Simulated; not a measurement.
# ErAl2Ge2, a composed functional: a self-consistent calculation at fixed positions

Program: an electronic-structure code (development build), plane waves with its own PAW datasets. The cell is a known structure type with other elements put in, at an estimated volume. It was generated, and needn't be a real material.

## Input

Lengths are in Å, energies in eV and positions fractional. Keys for the starting density, mixing and convergence are left out.

```yaml
crystal:
  lattice:
    - [2.11819209, 3.66881546, 0.0]
    - [-2.11819209, 3.66881546, 0.0]
    - [0.0, 0.0, 6.71821286]
  atoms:
    - { symbol: Er, position: [0.0, 0.0, 0.0] }
    - { symbol: Al, position: [0.3333, 0.3334, 0.6432] }
    - { symbol: Al, position: [0.6667, 0.6666, 0.3568] }
    - { symbol: Ge, position: [0.3333, 0.3334, 0.2617] }
    - { symbol: Ge, position: [0.6667, 0.6666, 0.7383] }
kpoints:
  mp_grid: { grid: [5, 5, 3], shift: [0.0, 0.0, 0.5] }
magnetization:
  spin_polarized: false
scf:
  occupations: { method: fermi_dirac }
  lower_state_search: "off"
hamiltonian:
  pseudopotentials: { kind: paw }
  xc:
    exchange: { pbe: { weight: 1.0, kappa: 1.099, mu: 0.1555 } }
    correlation: { pbe: { weight: 1.0, beta: 0.0312 } }
basis:
  ecutwfc: 420
```

## Result

- Free energy: -21653.3328 eV per cell, -4330.6666 eV per atom (its zero depends on the PAW datasets)
- Energy extrapolated to zero smearing: -21653.0416 eV per cell
- Valence electrons: 56
- k-points at the start of the run: 24
- Spin: not polarised

Electrons near each atom are the smooth valence density's integral over a sphere (radii in Å: Er 1.40, Al 1.40, Ge 1.40). The spheres may overlap, only waves up to 11 Å⁻¹ are summed, and the values aren't ionic charges.

| Atom | Electrons |
|---|---|
| Er 1 | 20.01 |
| Al 2 | 2.20 |
| Al 3 | 2.20 |
| Ge 4 | 13.26 |
| Ge 5 | 13.26 |

Long-wave Fourier components of the smooth valence density, as its integral over the cell times exp(-iG·r), in electrons:

| h k l | d, Å | Re | Im |
|---|---|---|---|
| 0 0 1 | 6.718 | 15.3 | 0.00 |
| 0 1 0 | 3.669 | 4.51 | 0.00 |
| 1 0 0 | 3.669 | 4.52 | 0.00 |
| 1 1 0 | 3.669 | 4.52 | 0.00 |
| 0 0 2 | 3.359 | -5.26 | 0.00 |
| 0 1 1 | 3.220 | -0.29 | 0.00 |
| 0 1 -1 | 3.220 | 33.0 | 0.00 |
| 1 0 1 | 3.220 | -0.30 | 0.00 |
| 1 0 -1 | 3.220 | 33.0 | 0.00 |
| 1 1 1 | 3.220 | 33.0 | 0.00 |
| 1 1 -1 | 3.220 | -0.30 | 0.00 |
| 0 1 2 | 2.478 | 23.2 | 0.00 |
| 0 1 -2 | 2.478 | 19.2 | 0.00 |
| 1 0 2 | 2.478 | 23.2 | 0.00 |

This state isn't known to be the ground state.
